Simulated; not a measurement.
# Si2Y2Pt2, PBE with spin-orbit coupling: a self-consistent calculation at fixed positions

Program: an electronic-structure code (development build), plane waves with its own PAW datasets. The cell is a known structure type with other elements put in, then strained and with its atoms displaced. It was generated, and needn't be a real material.

## Input

Lengths are in Å, energies in eV and positions fractional. Keys for the starting density, mixing and convergence are left out.

```yaml
crystal:
  lattice:
    - [4.189312, 0.01826, -0.013055]
    - [-2.078842, 3.618771, -0.013353]
    - [-0.022974, -0.040398, 7.42391]
  atoms:
    - { symbol: Si, position: [0.335712, 0.671195, 0.780777] }
    - { symbol: Si, position: [0.655716, 0.32832, 0.27496] }
    - { symbol: "Y", position: [0.997985, 0.003373, 0.996347] }
    - { symbol: "Y", position: [0.002109, 0.011743, 0.498568] }
    - { symbol: Pt, position: [0.325744, 0.650305, 0.230944] }
    - { symbol: Pt, position: [0.666254, 0.332516, 0.737889] }
kpoints:
  mp_grid: { grid: [5, 5, 3], shift: [0.5, 0.5, 0.5] }
magnetization:
  noncollinear: true
  spin_orbit: true
scf:
  occupations: { method: fermi_dirac, width: 0.0518 }
hamiltonian:
  pseudopotentials: { kind: paw_fr }
  xc: pbe
basis:
  ecutwfc: 420
```

## Result

- Free energy: -34092.3640 eV per cell, -5682.0607 eV per atom (its zero depends on the PAW datasets)
- Energy extrapolated to zero smearing: -34092.3466 eV per cell
- Valence electrons: 66
- k-points at the start of the run: 38
- Spin: spinor wavefunctions, with every site's spin moment under 0.01 μB

Electrons near each atom are the smooth valence density's integral over a sphere (radii in Å: Si 1.40, Y 1.40, Pt 1.40). The spheres may overlap, only waves up to 11 Å⁻¹ are summed, and the values aren't ionic charges.

| Atom | Electrons |
|---|---|
| Si 1 | 3.69 |
| Si 2 | 3.68 |
| Y 3 | 8.97 |
| Y 4 | 8.93 |
| Pt 5 | 17.22 |
| Pt 6 | 17.23 |

Long-wave Fourier components of the smooth valence density, as its integral over the cell times exp(-iG·r), in electrons:

| h k l | d, Å | Re | Im |
|---|---|---|---|
| 0 0 1 | 7.423 | 0.84 | 0.18 |
| 0 0 2 | 3.712 | -15.3 | -3.31 |
| 1 0 0 | 3.642 | -1.19 | -0.36 |
| 0 1 0 | 3.628 | -2.54 | -1.37 |
| 1 -1 0 | 3.614 | -0.95 | 0.92 |
| 1 0 -1 | 3.283 | 18.1 | -1.91 |
| 0 1 -1 | 3.273 | -17.6 | 1.54 |
| 1 0 1 | 3.256 | -18.4 | -2.67 |
| 1 -1 1 | 3.250 | 17.9 | 1.70 |
| 1 -1 -1 | 3.249 | -18.3 | 2.89 |
| 0 1 1 | 3.245 | 16.7 | 3.75 |
| 1 0 -2 | 2.614 | 18.9 | -1.64 |
| 0 1 -2 | 2.609 | 18.7 | -1.76 |
| 1 -1 2 | 2.590 | 18.5 | 2.04 |

This state isn't known to be the ground state.
